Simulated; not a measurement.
# ZnAl2Se4, PBEsol: a self-consistent calculation at fixed positions

Program: an electronic-structure code (development build), plane waves with its own PAW datasets. The cell is strained, with displaced atoms. It was generated, and needn't be a real material.

## Input

Lengths are in Å, energies in eV and positions fractional. Keys for the starting density, mixing and convergence are left out.

```yaml
crystal:
  lattice:
    - [0.026399, 5.594973, -0.06829]
    - [5.495777, 0.026399, -0.138993]
    - [2.898743, 2.878318, -5.68818]
  atoms:
    - { symbol: Zn, position: [0.993235, 0.018599, 0.009813], spin: 0.1429 }
    - { symbol: Al, position: [0.757144, 0.229174, 0.514119], spin: 0.1429 }
    - { symbol: Se, position: [0.396155, 0.387577, 0.73831], spin: 0.1429 }
    - { symbol: Se, position: [0.600864, 0.122919, 0.259536], spin: 0.1429 }
    - { symbol: Se, position: [0.886159, 0.881164, 0.727597], spin: 0.1429 }
    - { symbol: Se, position: [0.126856, 0.62606, 0.264109], spin: 0.1429 }
    - { symbol: Al, position: [0.498572, 0.482664, 0.015097], spin: 0.1429 }
kpoints:
  mp_grid: { grid: [4, 4, 3], shift: [0.5, 0.5, 0.0] }
magnetization:
  spin_polarized: true
scf:
  occupations: { method: fermi_dirac, width: 0.0681 }
hamiltonian:
  pseudopotentials: { kind: paw }
  xc: pbesol
basis:
  ecutwfc: 420
total_charge: -1.0
```

## Result

- Free energy: -26023.6230 eV per cell, -3717.6604 eV per atom (its zero depends on the PAW datasets)
- Energy extrapolated to zero smearing: -26023.6025 eV per cell
- Valence electrons: 83
- k-points at the start of the run: 24
- Spin: collinear, with every site's spin moment under 0.01 μB

Electrons near each atom are the smooth valence density's integral over a sphere (radii in Å: Zn 1.40, Al 1.40, Se 1.40). The spheres may overlap, only waves up to 11 Å⁻¹ are summed, and the values aren't ionic charges.

| Atom | Electrons |
|---|---|
| Zn 1 | 11.38 |
| Al 2 | 2.45 |
| Se 3 | 15.18 |
| Se 4 | 15.23 |
| Se 5 | 15.24 |
| Se 6 | 15.17 |
| Al 7 | 2.36 |

Long-wave Fourier components of the smooth valence density, as its integral over the cell times exp(-iG·r), in electrons:

| h k l | d, Å | Re | Im |
|---|---|---|---|
| 0 0 1 | 5.578 | 5.42 | -0.76 |
| 1 0 1 | 5.049 | 5.37 | -1.01 |
| 0 1 1 | 5.026 | 7.95 | -1.89 |
| 1 0 0 | 4.953 | 6.77 | 0.92 |
| 0 1 0 | 4.832 | 8.65 | -2.22 |
| 1 1 1 | 3.935 | 9.34 | 0.07 |
| 1 -1 0 | 3.901 | 9.44 | -1.15 |
| 1 1 2 | 3.298 | 9.54 | -47.7 |
| 1 -1 -1 | 3.225 | 9.56 | -43.3 |
| 1 -1 1 | 3.170 | 8.40 | 45.6 |
| 0 1 2 | 3.153 | 8.69 | -4.13 |
| 1 1 0 | 3.139 | 11.7 | 44.0 |
| 1 0 2 | 3.132 | 11.8 | 0.04 |
| 1 0 -1 | 3.063 | 9.15 | -0.48 |

This state isn't known to be the ground state.
